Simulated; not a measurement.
# B2Ir3Er, PBE: a self-consistent calculation at fixed positions

Program: an electronic-structure code (development build), plane waves with its own PAW datasets. The cell is strained, with displaced atoms. It was generated, and needn't be a real material.

## Input

Lengths are in Å, energies in eV and positions fractional. Keys for the starting density, mixing and convergence are left out.

```yaml
crystal:
  lattice:
    - [5.42425, 0.037133, -0.051123]
    - [2.679932, -4.632977, -0.020804]
    - [0.094425, 0.003591, -3.081813]
  atoms:
    - { symbol: B, position: [0.32655, 0.333676, 0.995622] }
    - { symbol: B, position: [0.667495, 0.655853, 0.997778] }
    - { symbol: Ir, position: [0.510684, 0.493021, 0.501578] }
    - { symbol: Ir, position: [0.003906, 0.495224, 0.501218] }
    - { symbol: Ir, position: [0.500867, 0.998057, 0.507475] }
    - { symbol: Er, position: [0.998819, 0.998909, 0.0042] }
kpoints:
  mp_grid: { grid: [4, 4, 6], shift: [0.5, 0.5, 0.5] }
magnetization:
  spin_polarized: false
scf:
  occupations: { method: fermi_dirac }
  lower_state_search: "off"
hamiltonian:
  pseudopotentials: { kind: paw }
  xc: pbe
basis:
  ecutwfc: 420
```

## Result

- Free energy: -48207.3267 eV per cell, -8034.5544 eV per atom (its zero depends on the PAW datasets)
- Energy extrapolated to zero smearing: -48207.0227 eV per cell
- Valence electrons: 79
- k-points at the start of the run: 48
- Spin: not polarised

Electrons near each atom are the smooth valence density's integral over a sphere (radii in Å: B 1.15, Ir 1.40, Er 1.40). The spheres may overlap, only waves up to 11 Å⁻¹ are summed, and the values aren't ionic charges.

| Atom | Electrons |
|---|---|
| B 1 | 3.28 |
| B 2 | 3.30 |
| Ir 3 | 16.46 |
| Ir 4 | 16.43 |
| Ir 5 | 16.41 |
| Er 6 | 20.12 |

Long-wave Fourier components of the smooth valence density, as its integral over the cell times exp(-iG·r), in electrons:

| h k l | d, Å | Re | Im |
|---|---|---|---|
| 1 0 0 | 4.711 | 2.59 | 0.75 |
| 1 1 0 | 4.655 | 2.53 | -0.34 |
| 0 1 0 | 4.651 | 2.39 | -0.78 |
| 0 0 1 | 3.081 | -12.9 | 0.34 |
| 2 1 0 | 2.710 | 6.72 | 1.48 |
| 1 -1 0 | 2.708 | 6.65 | -0.35 |
| 1 2 0 | 2.676 | 6.63 | 0.45 |
| 1 0 1 | 2.622 | 20.7 | -1.14 |
| 1 1 1 | 2.610 | 20.6 | -0.33 |
| 0 1 -1 | 2.571 | 20.2 | 0.69 |
| 0 1 1 | 2.566 | 20.2 | 0.45 |
| 1 0 -1 | 2.537 | 20.1 | 0.46 |
| 1 1 -1 | 2.530 | 20.0 | 1.16 |
| 2 0 0 | 2.356 | 33.3 | -1.31 |

This state isn't known to be the ground state.
